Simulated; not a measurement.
# HfGaNi2, PBE: a self-consistent calculation at fixed positions

Program: an electronic-structure code (development build), plane waves with its own PAW datasets. The cell is a known structure type with other elements put in, at an estimated volume. It was generated, and needn't be a real material.

## Input

Lengths are in Å, energies in eV and positions fractional. Keys for the starting density, mixing and convergence are left out.

```yaml
crystal:
  lattice:
    - [0.0, 3.087139, 3.087139]
    - [3.087139, 0.0, 3.087139]
    - [3.087139, 3.087139, 0.0]
  atoms:
    - { symbol: Hf, position: [0.5, 0.5, 0.5] }
    - { symbol: Ga, position: [0.0, 0.0, 0.0] }
    - { symbol: Ni, position: [0.25, 0.25, 0.25] }
    - { symbol: Ni, position: [0.75, 0.75, 0.75] }
kpoints:
  mp_grid: { grid: [5, 5, 5], shift: [0.0, 0.0, 0.0] }
magnetization:
  spin_polarized: false
scf:
  occupations: { method: cold, width: 0.06 }
  lower_state_search: "off"
hamiltonian:
  pseudopotentials: { kind: paw }
  xc: pbe
basis:
  ecutwfc: 420
```

## Result

- Free energy: -31185.9235 eV per cell, -7796.4809 eV per atom (its zero depends on the PAW datasets)
- Energy extrapolated to zero smearing: -31185.9222 eV per cell
- Valence electrons: 75
- k-points at the start of the run: 10
- Spin: not polarised

Electrons near each atom are the smooth valence density's integral over a sphere (radii in Å: Hf 1.40, Ga 1.40, Ni 1.38). The spheres may overlap, only waves up to 11 Å⁻¹ are summed, and the values aren't ionic charges.

| Atom | Electrons |
|---|---|
| Hf 1 | 23.99 |
| Ga 2 | 12.12 |
| Ni 3 | 17.76 |
| Ni 4 | 17.76 |

Long-wave Fourier components of the smooth valence density, as its integral over the cell times exp(-iG·r), in electrons:

| h k l | d, Å | Re | Im |
|---|---|---|---|
| 0 0 1 | 3.565 | -9.31 | 0.00 |
| 0 1 0 | 3.565 | -9.31 | 0.00 |
| 1 0 0 | 3.565 | -9.31 | 0.00 |
| 1 1 1 | 3.565 | -9.31 | 0.00 |
| 0 1 1 | 3.087 | -0.74 | 0.00 |
| 1 0 1 | 3.087 | -0.74 | 0.00 |
| 1 1 0 | 3.087 | -0.74 | 0.00 |
| 0 1 -1 | 2.183 | 43.1 | 0.00 |
| 1 0 -1 | 2.183 | 43.1 | 0.00 |
| 1 1 2 | 2.183 | 43.1 | 0.00 |
| 1 2 1 | 2.183 | 43.1 | 0.00 |
| 1 -1 0 | 2.183 | 43.1 | 0.00 |
| 2 1 1 | 2.183 | 43.1 | 0.00 |
| 1 1 -1 | 1.862 | -4.56 | 0.00 |

This state isn't known to be the ground state.
